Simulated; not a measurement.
# Rh2Ti2O6, r2SCAN: a self-consistent calculation at fixed positions

Program: an electronic-structure code (development build), plane waves with its own PAW datasets. The cell is a known structure type with other elements put in, then strained and with its atoms displaced. It was generated, and needn't be a real material.

## Input

Lengths are in Å, energies in eV and positions fractional. Keys for the starting density, mixing and convergence are left out.

```yaml
crystal:
  lattice:
    - [2.414626, -1.649221, -4.29232]
    - [-0.013814, 2.946033, -4.324022]
    - [3.267668, 1.655556, 4.314722]
  atoms:
    - { symbol: Rh, position: [0.363771, 0.362605, 0.067604] }
    - { symbol: Rh, position: [0.634952, 0.647525, 0.911305] }
    - { symbol: Ti, position: [0.149037, 0.13989, 0.422758] }
    - { symbol: Ti, position: [0.883127, 0.888436, 0.574184] }
    - { symbol: O, position: [0.534061, 0.946977, 0.719923] }
    - { symbol: O, position: [0.214545, 0.54088, 0.759623] }
    - { symbol: O, position: [0.904071, 0.279129, 0.752707] }
    - { symbol: O, position: [0.462705, 0.00225, 0.246081] }
    - { symbol: O, position: [0.769457, 0.390413, 0.270765] }
    - { symbol: O, position: [0.07998, 0.731172, 0.209029] }
kpoints:
  mp_grid: { grid: [4, 4, 4], shift: [0.5, 0.5, 0.5] }
magnetization:
  spin_polarized: false
scf:
  occupations: { method: fermi_dirac }
  lower_state_search: "off"
hamiltonian:
  pseudopotentials: { kind: paw }
  xc: r2scan
basis:
  ecutwfc: 500
```

## Result

- Free energy: -21252.2349 eV per cell, -2125.2235 eV per atom (its zero depends on the PAW datasets)
- Energy extrapolated to zero smearing: -21252.1313 eV per cell
- Valence electrons: 94
- k-points at the start of the run: 32
- Spin: not polarised

Electrons near each atom are the smooth valence density's integral over a sphere (radii in Å: Rh 1.40, Ti 1.40, O 0.95). The spheres may overlap, only waves up to 11 Å⁻¹ are summed, and the values aren't ionic charges.

| Atom | Electrons |
|---|---|
| Rh 1 | 16.71 |
| Rh 2 | 16.56 |
| Ti 3 | 11.70 |
| Ti 4 | 11.18 |
| O 5 | 5.69 |
| O 6 | 5.70 |
| O 7 | 5.84 |
| O 8 | 5.72 |
| O 9 | 5.76 |
| O 10 | 5.78 |

Long-wave Fourier components of the smooth valence density, as its integral over the cell times exp(-iG·r), in electrons:

| h k l | d, Å | Re | Im |
|---|---|---|---|
| 0 0 1 | 4.794 | 7.78 | 1.56 |
| 1 1 -1 | 4.310 | -5.68 | 4.30 |
| 0 1 0 | 4.300 | -4.47 | -0.87 |
| 1 0 0 | 4.300 | -5.07 | -0.79 |
| 0 1 -1 | 3.847 | -14.0 | 4.09 |
| 1 1 0 | 3.828 | -8.34 | -0.63 |
| 1 0 -1 | 3.787 | -10.3 | -1.30 |
| 1 0 1 | 2.823 | -27.8 | -1.34 |
| 1 1 -2 | 2.812 | -29.1 | 4.73 |
| 0 1 1 | 2.799 | -28.8 | 0.14 |
| 1 2 -1 | 2.616 | 22.5 | -8.60 |
| 1 -1 0 | 2.599 | 14.1 | 2.03 |
| 2 1 -1 | 2.597 | 22.8 | -5.86 |
| 0 1 -2 | 2.439 | 0.65 | 2.58 |

This state isn't known to be the ground state.
